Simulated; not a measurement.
# Sr2Ni2O4, PBE +U: a self-consistent calculation at fixed positions

Program: an electronic-structure code (development build), plane waves with its own PAW datasets. The cell matches entry 2002309 of the Crystallography Open Database, at 0.971 times its volume per atom.

## Input

Lengths are in Å, energies in eV and positions fractional. Keys for the starting density, mixing and convergence are left out.

```yaml
crystal:
  lattice:
    - [3.545839, 0.0, 0.0]
    - [1.77292, -8.100674, 0.0]
    - [0.0, 0.0, -3.87656]
  atoms:
    - { symbol: Sr, position: [0.331, 0.338, 0.75] }
    - { symbol: Sr, position: [0.669, 0.662, 0.25] }
    - { symbol: Ni, position: [0.061, 0.878, 0.75], spin: 2, spin_axis: [-0.05464, -0.25897, -0.96434] }
    - { symbol: Ni, position: [0.939, 0.122, 0.25], spin: 2, spin_axis: [0.65629, 0.12158, 0.74465] }
    - { symbol: O, position: [0.945, 0.11, 0.75] }
    - { symbol: O, position: [0.055, 0.89, 0.25] }
    - { symbol: O, position: [0.181, 0.638, 0.75] }
    - { symbol: O, position: [0.819, 0.362, 0.25] }
kpoints:
  mp_grid: { grid: [5, 3, 5], shift: [0.5, 0.5, 0.5] }
magnetization:
  noncollinear: true
  spin_orbit: false
scf:
  occupations: { method: fermi_dirac, width: 0.0373 }
hamiltonian:
  pseudopotentials: { kind: paw }
  xc: pbe
  hubbard:
    projectors: all-electron-ortho-atomic
    sites: [{ species: Ni, l: d, u_eff: 4.9 }]
basis:
  ecutwfc: 420
```

## Result

- Free energy: -21038.6813 eV per cell, -2629.8352 eV per atom (its zero depends on the PAW datasets)
- Energy extrapolated to zero smearing: -21038.6813 eV per cell
- Valence electrons: 80
- k-points at the start of the run: 75
- Spin: spinor wavefunctions, with every site's spin moment under 0.01 μB

Electrons near each atom are the smooth valence density's integral over a sphere (radii in Å: Sr 1.40, Ni 1.38, O 0.95). The spheres may overlap, only waves up to 11 Å⁻¹ are summed, and the values aren't ionic charges.

| Atom | Electrons |
|---|---|
| Sr 1 | 8.16 |
| Sr 2 | 8.16 |
| Ni 3 | 18.14 |
| Ni 4 | 18.14 |
| O 5 | 5.71 |
| O 6 | 5.71 |
| O 7 | 5.65 |
| O 8 | 5.65 |

Eigenvalues of the Hubbard occupation matrices (spin and orbital together):

- Ni 3 3d: 0.31 0.31 0.95 0.95 0.99 0.99 0.99 0.99 1.00 1.00
- Ni 4 3d: 0.31 0.31 0.95 0.95 0.99 0.99 0.99 0.99 1.00 1.00

Long-wave Fourier components of the smooth valence density, as its integral over the cell times exp(-iG·r), in electrons:

| h k l | d, Å | Re | Im |
|---|---|---|---|
| 0 1 0 | 8.101 | 16.9 | 0.00 |
| 0 2 0 | 4.050 | -4.25 | 0.00 |
| 0 1 1 | 3.497 | -11.9 | 0.00 |
| 0 1 -1 | 3.497 | 11.9 | 0.00 |
| 1 1 0 | 3.464 | 34.5 | 0.00 |
| 1 0 0 | 3.464 | 34.5 | 0.00 |
| 1 2 0 | 2.964 | 15.9 | 0.00 |
| 1 -1 0 | 2.964 | 15.9 | 0.00 |
| 0 2 1 | 2.801 | -16.8 | 0.00 |
| 0 2 -1 | 2.801 | 16.8 | 0.00 |
| 0 3 0 | 2.700 | -5.75 | 0.00 |
| 1 1 1 | 2.583 | -20.7 | 0.00 |
| 1 1 -1 | 2.583 | 20.7 | 0.00 |
| 1 0 1 | 2.583 | 20.7 | 0.00 |

This state isn't known to be the ground state.
